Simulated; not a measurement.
# Ni2Cl4, r2SCAN: a self-consistent calculation at fixed positions

Program: an electronic-structure code (development build), plane waves with its own PAW datasets. The cell is a known structure type with other elements put in, at an estimated volume. It was generated, and needn't be a real material.

## Input

Lengths are in Å, energies in eV and positions fractional. Keys for the starting density, mixing and convergence are left out.

```yaml
crystal:
  lattice:
    - [5.74808741, 0.0, 0.0]
    - [0.0, 5.74808741, 0.0]
    - [0.0, 0.0, 3.7785149]
  atoms:
    - { symbol: Ni, position: [0.0, 0.0, 0.0], spin: 2.0 }
    - { symbol: Ni, position: [0.5, 0.5, 0.5], spin: -2.0 }
    - { symbol: Cl, position: [0.304, 0.304, 0.0] }
    - { symbol: Cl, position: [0.696, 0.696, 0.0] }
    - { symbol: Cl, position: [0.804, 0.196, 0.5] }
    - { symbol: Cl, position: [0.196, 0.804, 0.5] }
kpoints:
  mp_grid: { grid: [3, 3, 5], shift: [0.5, 0.5, 0.0] }
magnetization:
  spin_polarized: true
scf:
  occupations: { method: fermi_dirac }
hamiltonian:
  pseudopotentials: { kind: paw }
  xc: r2scan
basis:
  ecutwfc: 500
```

## Result

- Free energy: -16030.4412 eV per cell, -2671.7402 eV per atom (its zero depends on the PAW datasets)
- Energy extrapolated to zero smearing: -16030.4411 eV per cell
- Valence electrons: 64
- k-points at the start of the run: 12
- Spin: collinear
- Total spin moment of the cell: about 0.0 μB

Electrons near each atom are the smooth valence density's integral over a sphere (radii in Å: Ni 1.38, Cl 1.28). The spheres may overlap, only waves up to 11 Å⁻¹ are summed, and the values aren't ionic charges. The spin moments are the program's own, from other spheres that don't overlap.

| Atom | Electrons | Spin moment, μB |
|---|---|---|
| Ni 1 | 17.01 | 1.61 |
| Ni 2 | 17.01 | -1.61 |
| Cl 3 | 6.24 | -0.04 |
| Cl 4 | 6.24 | -0.04 |
| Cl 5 | 6.24 | 0.04 |
| Cl 6 | 6.24 | 0.04 |

Long-wave Fourier components of the smooth valence density, as its integral over the cell times exp(-iG·r), in electrons:

| h k l | d, Å | Re | Im |
|---|---|---|---|
| 1 1 0 | 4.064 | 32.0 | 0.00 |
| 1 -1 0 | 4.064 | 32.0 | 0.00 |
| 0 1 1 | 3.157 | 22.4 | 0.00 |
| 0 1 -1 | 3.157 | 22.4 | 0.00 |
| 1 0 1 | 3.157 | 22.4 | 0.00 |
| 1 0 -1 | 3.157 | 22.4 | 0.00 |
| 0 2 0 | 2.874 | 16.2 | 0.00 |
| 2 0 0 | 2.874 | 16.2 | 0.00 |
| 1 1 1 | 2.767 | -11.0 | 0.00 |
| 1 1 -1 | 2.767 | -11.0 | 0.00 |
| 1 -1 1 | 2.767 | 11.0 | 0.00 |
| 1 -1 -1 | 2.767 | 11.0 | 0.00 |
| 1 2 0 | 2.571 | 6.43 | 0.00 |
| 1 -2 0 | 2.571 | -6.43 | 0.00 |

This state isn't known to be the ground state.
